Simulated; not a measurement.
# Ag2Ge2Ca, PBE0: a self-consistent calculation at fixed positions

Program: an electronic-structure code (development build), plane waves with its own PAW datasets. The cell is strained, with displaced atoms. It was generated, and needn't be a real material.

## Input

Lengths are in Å, energies in eV and positions fractional. Keys for the starting density, mixing and convergence are left out.

```yaml
crystal:
  lattice:
    - [0.050431, 4.420701, -0.048672]
    - [4.403519, 0.050431, -0.041459]
    - [2.279301, 2.296995, -5.665806]
  atoms:
    - { symbol: Ag, position: [0.739329, 0.250135, 0.509128] }
    - { symbol: Ag, position: [0.257122, 0.757948, 0.484489] }
    - { symbol: Ge, position: [0.383706, 0.360734, 0.229749] }
    - { symbol: Ge, position: [0.597171, 0.637193, 0.780041] }
    - { symbol: Ca, position: [0.032097, 0.009299, 0.982217] }
kpoints:
  mp_grid: { grid: [3, 3, 2], shift: [0, 0, 0] }
magnetization:
  spin_polarized: false
scf:
  occupations: { method: fermi_dirac }
hamiltonian:
  pseudopotentials: { kind: paw }
  xc: pbe0
basis:
  ecutwfc: 420
```

## Result

The hybrid ran on the mesh above. Its free energy and density were then corrected to a 5×5×3 mesh, by adding the change that a PBE run showed between the two meshes.

- Free energy: -25597.1712 eV per cell, -5119.4342 eV per atom (its zero depends on the PAW datasets)
- Valence electrons: 76
- k-points at the start of the run: 10
- Spin: not polarised

Electrons near each atom are the smooth valence density's integral over a sphere (radii in Å: Ag 1.40, Ge 1.40, Ca 1.40). The spheres may overlap, only waves up to 11 Å⁻¹ are summed, and the values aren't ionic charges.

| Atom | Electrons |
|---|---|
| Ag 1 | 18.13 |
| Ag 2 | 18.13 |
| Ge 3 | 12.93 |
| Ge 4 | 12.92 |
| Ca 5 | 8.31 |

Long-wave Fourier components of the smooth valence density, as its integral over the cell times exp(-iG·r), in electrons:

| h k l | d, Å | Re | Im |
|---|---|---|---|
| 0 0 1 | 5.619 | -21.5 | 0.12 |
| 1 0 1 | 4.143 | -10.4 | -1.15 |
| 0 1 1 | 4.125 | -10.8 | 0.82 |
| 1 0 0 | 4.083 | -12.5 | -2.46 |
| 0 1 0 | 4.074 | -6.89 | -0.51 |
| 1 1 1 | 3.155 | -0.83 | -0.30 |
| 1 -1 0 | 3.084 | -1.06 | -0.73 |
| 1 0 2 | 2.888 | 18.2 | 0.23 |
| 0 1 2 | 2.879 | 9.13 | 0.45 |
| 1 0 -1 | 2.828 | 17.3 | -0.83 |
| 0 1 -1 | 2.827 | 14.8 | -0.33 |
| 0 0 2 | 2.809 | 11.2 | 3.23 |
| 1 1 2 | 2.785 | 34.2 | 0.45 |
| 1 1 0 | 2.718 | 28.8 | -1.61 |

This state isn't known to be the ground state.
